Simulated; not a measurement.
# S3Be3O12, PBE: a self-consistent calculation at fixed positions

Program: an electronic-structure code (development build), plane waves with its own PAW datasets. The cell is a slab in vacuum. It was generated, and needn't be a real material.

## Input

Lengths are in Å, energies in eV and positions fractional. Keys for the starting density, mixing and convergence are left out.

```yaml
crystal:
  lattice:
    - [4.6272, 0.0, 0.0]
    - [1.999139, 4.045327, 0.0]
    - [0.0, 0.0, 24.37369567]
  atoms:
    - { symbol: S, position: [0.811219, 0.830826, 0.36648056] }
    - { symbol: S, position: [0.358341, 0.625149, 0.50632159] }
    - { symbol: S, position: [0.991321, 0.37149, 0.65655661] }
    - { symbol: Be, position: [0.457164, 0.55026, 0.40001428] }
    - { symbol: Be, position: [0.022241, 0.29571, 0.54876941] }
    - { symbol: Be, position: [0.640801, 0.020673, 0.69887869] }
    - { symbol: O, position: [0.518393, 0.213206, 0.3577923] }
    - { symbol: O, position: [0.116274, 0.978633, 0.51085805] }
    - { symbol: O, position: [0.703937, 0.727573, 0.66406526] }
    - { symbol: O, position: [0.101175, 0.841484, 0.36626713] }
    - { symbol: O, position: [0.695375, 0.630979, 0.52151095] }
    - { symbol: O, position: [0.273753, 0.33488, 0.68548108] }
    - { symbol: O, position: [0.676943, 0.663962, 0.39329893] }
    - { symbol: O, position: [0.275529, 0.434874, 0.5510244] }
    - { symbol: O, position: [0.888541, 0.175607, 0.7009823] }
    - { symbol: O, position: [0.863649, 0.691729, 0.2990177] }
    - { symbol: O, position: [0.45708, 0.450217, 0.45710218] }
    - { symbol: O, position: [0.024692, 0.231123, 0.60889071] }
kpoints:
  mp_grid: { grid: [4, 5, 1], shift: [0.0, 0.5, 0.0] }
magnetization:
  spin_polarized: false
scf:
  occupations: { method: fermi_dirac }
hamiltonian:
  pseudopotentials: { kind: paw }
  xc: pbe
basis:
  ecutwfc: 420
efield:
  axis: 3
  dipole_correction: true
```

## Result

- Free energy: -9783.5501 eV per cell, -543.5306 eV per atom (its zero depends on the PAW datasets)
- Energy extrapolated to zero smearing: -9783.4710 eV per cell
- Valence electrons: 96
- k-points at the start of the run: 11
- Spin: not polarised

Electrons near each atom are the smooth valence density's integral over a sphere (radii in Å: S 1.32, Be 1.31, O 0.95). The spheres may overlap, only waves up to 11 Å⁻¹ are summed, and the values aren't ionic charges.

| Atom | Electrons |
|---|---|
| S 1 | 9.91 |
| S 2 | 9.64 |
| S 3 | 10.49 |
| Be 4 | 5.80 |
| Be 5 | 5.05 |
| Be 6 | 4.05 |
| O 7 | 5.72 |
| O 8 | 5.98 |
| O 9 | 5.92 |
| O 10 | 6.08 |
| O 11 | 5.82 |
| O 12 | 6.05 |
| O 13 | 6.33 |
| O 14 | 5.95 |
| O 15 | 5.90 |
| O 16 | 5.48 |
| O 17 | 6.16 |
| O 18 | 6.32 |

Long-wave Fourier components of the smooth valence density, as its integral over the cell times exp(-iG·r), in electrons:

| h k l | d, Å | Re | Im |
|---|---|---|---|
| 0 0 1 | 24.374 | -66.4 | 5.03 |
| 0 0 2 | 12.187 | 8.61 | -1.26 |
| 0 0 3 | 8.125 | 22.2 | -6.12 |
| 0 0 4 | 6.093 | -9.22 | 4.40 |
| 0 0 5 | 4.875 | -16.8 | 9.05 |
| 1 0 0 | 4.148 | 5.19 | 4.51 |
| 1 0 1 | 4.090 | 5.10 | 8.43 |
| 1 0 -1 | 4.090 | -4.84 | -6.21 |
| 0 0 6 | 4.062 | 23.5 | -22.0 |
| 0 1 0 | 4.045 | -12.2 | 2.38 |
| 0 1 1 | 3.991 | 28.8 | -5.85 |
| 0 1 -1 | 3.991 | -7.00 | -1.02 |
| 1 0 2 | 3.927 | -15.5 | -22.0 |
| 1 0 -2 | 3.927 | -2.54 | 0.18 |

This state isn't known to be the ground state.
